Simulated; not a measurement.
# Si4Ir4Er4, PBE: a self-consistent calculation at fixed positions

Program: an electronic-structure code (development build), plane waves with its own PAW datasets. The cell is a known structure type with other elements put in, at an estimated volume. It was generated, and needn't be a real material.

## Input

Lengths are in Å, energies in eV and positions fractional. Keys for the starting density, mixing and convergence are left out.

```yaml
crystal:
  lattice:
    - [6.763857, 0.0, 0.0]
    - [0.0, 4.170827, 0.0]
    - [0.0, 0.0, 7.436117]
  atoms:
    - { symbol: Si, position: [0.2804, 0.25, 0.3985] }
    - { symbol: Si, position: [0.2196, 0.75, 0.8985] }
    - { symbol: Si, position: [0.7804, 0.25, 0.1015] }
    - { symbol: Si, position: [0.7196, 0.75, 0.6015] }
    - { symbol: Ir, position: [0.1567, 0.25, 0.0656] }
    - { symbol: Ir, position: [0.3433, 0.75, 0.5656] }
    - { symbol: Ir, position: [0.6567, 0.25, 0.4344] }
    - { symbol: Ir, position: [0.8433, 0.75, 0.9344] }
    - { symbol: Er, position: [0.0046, 0.25, 0.685] }
    - { symbol: Er, position: [0.4954, 0.75, 0.185] }
    - { symbol: Er, position: [0.5046, 0.25, 0.815] }
    - { symbol: Er, position: [0.9954, 0.75, 0.315] }
kpoints:
  mp_grid: { grid: [3, 4, 3], shift: [0.0, 0.5, 0.0] }
magnetization:
  spin_polarized: false
scf:
  occupations: { method: fermi_dirac }
  lower_state_search: "off"
hamiltonian:
  pseudopotentials: { kind: paw }
  xc: pbe
basis:
  ecutwfc: 420
```

## Result

- Free energy: -98639.6517 eV per cell, -8219.9710 eV per atom (its zero depends on the PAW datasets)
- Energy extrapolated to zero smearing: -98638.5515 eV per cell
- Valence electrons: 172
- k-points at the start of the run: 8
- Spin: not polarised

Electrons near each atom are the smooth valence density's integral over a sphere (radii in Å: Si 1.40, Ir 1.40, Er 1.40). The spheres may overlap, only waves up to 11 Å⁻¹ are summed, and the values aren't ionic charges.

| Atom | Electrons |
|---|---|
| Si 1 | 3.71 |
| Si 2 | 3.71 |
| Si 3 | 3.71 |
| Si 4 | 3.71 |
| Ir 5 | 16.11 |
| Ir 6 | 16.11 |
| Ir 7 | 16.11 |
| Ir 8 | 16.11 |
| Er 9 | 20.16 |
| Er 10 | 20.16 |
| Er 11 | 20.16 |
| Er 12 | 20.16 |

Long-wave Fourier components of the smooth valence density, as its integral over the cell times exp(-iG·r), in electrons:

| h k l | d, Å | Re | Im |
|---|---|---|---|
| 1 0 1 | 5.004 | 0.33 | 0.00 |
| 1 0 -1 | 5.004 | 0.33 | 0.00 |
| 0 0 2 | 3.718 | -10.7 | 0.00 |
| 0 1 1 | 3.638 | 36.8 | 0.00 |
| 0 1 -1 | 3.638 | -36.8 | 0.00 |
| 2 0 0 | 3.382 | 39.6 | 0.00 |
| 1 0 2 | 3.258 | -22.6 | 0.00 |
| 1 0 -2 | 3.258 | 22.6 | 0.00 |
| 1 1 1 | 3.204 | -27.7 | 0.00 |
| 1 1 -1 | 3.204 | -27.7 | 0.00 |
| 1 -1 1 | 3.204 | 27.7 | 0.00 |
| 1 -1 -1 | 3.204 | 27.7 | 0.00 |
| 2 0 1 | 3.079 | -10.9 | 0.00 |
| 2 0 -1 | 3.079 | 10.9 | 0.00 |

This state isn't known to be the ground state.
